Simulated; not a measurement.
# NiSnF6, r2SCAN with spin-orbit coupling: a self-consistent calculation at fixed positions

Program: an electronic-structure code (development build), plane waves with its own PAW datasets. The cell is strained, with displaced atoms. It was generated, and needn't be a real material. It carries a charge of +1 e.

## Input

Lengths are in Å, energies in eV and positions fractional. Keys for the starting density, mixing and convergence are left out.

```yaml
crystal:
  lattice:
    - [2.638718, 4.365371, -0.244678]
    - [-2.598705, 4.34227, -0.267535]
    - [-2.591689, 1.176386, 4.520519]
  atoms:
    - { symbol: Ni, position: [0.533233, 0.006989, 0.502411], spin: 2, spin_axis: [0.51671, 0.85482, -0.04791] }
    - { symbol: Sn, position: [0.982946, 0.006712, 0.984771] }
    - { symbol: F, position: [0.440541, 0.557568, 0.263805] }
    - { symbol: F, position: [0.00337, 0.178134, 0.229016] }
    - { symbol: F, position: [0.855883, 0.748358, 0.278253] }
    - { symbol: F, position: [0.57995, 0.440425, 0.758021] }
    - { symbol: F, position: [0.002944, 0.816537, 0.775463] }
    - { symbol: F, position: [0.17757, 0.252286, 0.750312] }
kpoints:
  mp_grid: { grid: [4, 5, 4], shift: [0.5, 0.5, 0.0] }
magnetization:
  noncollinear: true
  spin_orbit: true
scf:
  occupations: { method: fermi_dirac, width: 0.1115 }
hamiltonian:
  pseudopotentials: { kind: paw_fr }
  xc: r2scan
total_charge: 1
basis:
  ecutwfc: 500
```

## Result

- Free energy: -16731.4062 eV per cell, -2091.4258 eV per atom (its zero depends on the PAW datasets)
- Energy extrapolated to zero smearing: -16731.3268 eV per cell
- Valence electrons: 73
- k-points at the start of the run: 80
- Spin: spinor wavefunctions
- Total spin moment of the cell: about (1.5, 2.5, -0.1) μB

Electrons near each atom are the smooth valence density's integral over a sphere (radii in Å: Ni 1.38, Sn 1.40, F 0.96). The spheres may overlap, only waves up to 11 Å⁻¹ are summed, and the values aren't ionic charges. The spin moments are the program's own, under a smooth weight round each atom that overlaps its neighbours', so an atom can show some of a neighbour's spin and they needn't add up to the total.

| Atom | Electrons | Spin moment (x, y, z), μB |
|---|---|---|
| Ni 1 | 16.26 | 0.94, 1.55, -0.09 |
| Sn 2 | 13.45 | 0.01, 0.02, 0.00 |
| F 3 | 6.57 | 0.17, 0.28, -0.02 |
| F 4 | 6.74 | 0.04, 0.07, 0.00 |
| F 5 | 6.64 | 0.11, 0.18, -0.01 |
| F 6 | 6.67 | 0.10, 0.17, -0.01 |
| F 7 | 6.85 | 0.03, 0.05, 0.00 |
| F 8 | 6.59 | 0.15, 0.24, -0.01 |

Long-wave Fourier components of the smooth valence density, as the integral over the cell of the density times exp(-iG·r), in electrons:

| h k l | d, Å | Re | Im |
|---|---|---|---|
| 0 0 1 | 4.594 | -4.45 | 1.27 |
| 1 1 0 | 4.276 | 2.58 | 4.78 |
| 1 0 0 | 4.215 | 3.15 | 3.97 |
| 0 1 1 | 4.164 | 1.54 | -0.10 |
| 0 1 0 | 3.867 | 17.6 | -1.04 |
| 1 0 -1 | 3.861 | 20.0 | -2.46 |
| 1 1 1 | 3.490 | 19.9 | -3.55 |
| 1 1 -1 | 2.862 | 24.9 | -3.19 |
| 1 0 1 | 2.670 | 24.8 | -2.42 |
| 0 1 2 | 2.642 | 20.4 | -0.73 |
| 1 -1 -1 | 2.619 | 8.36 | -1.34 |
| 2 1 0 | 2.539 | 4.99 | -1.46 |
| 1 2 1 | 2.519 | 5.41 | -1.79 |
| 0 1 -1 | 2.419 | -8.94 | -1.35 |

This state isn't known to be the ground state.
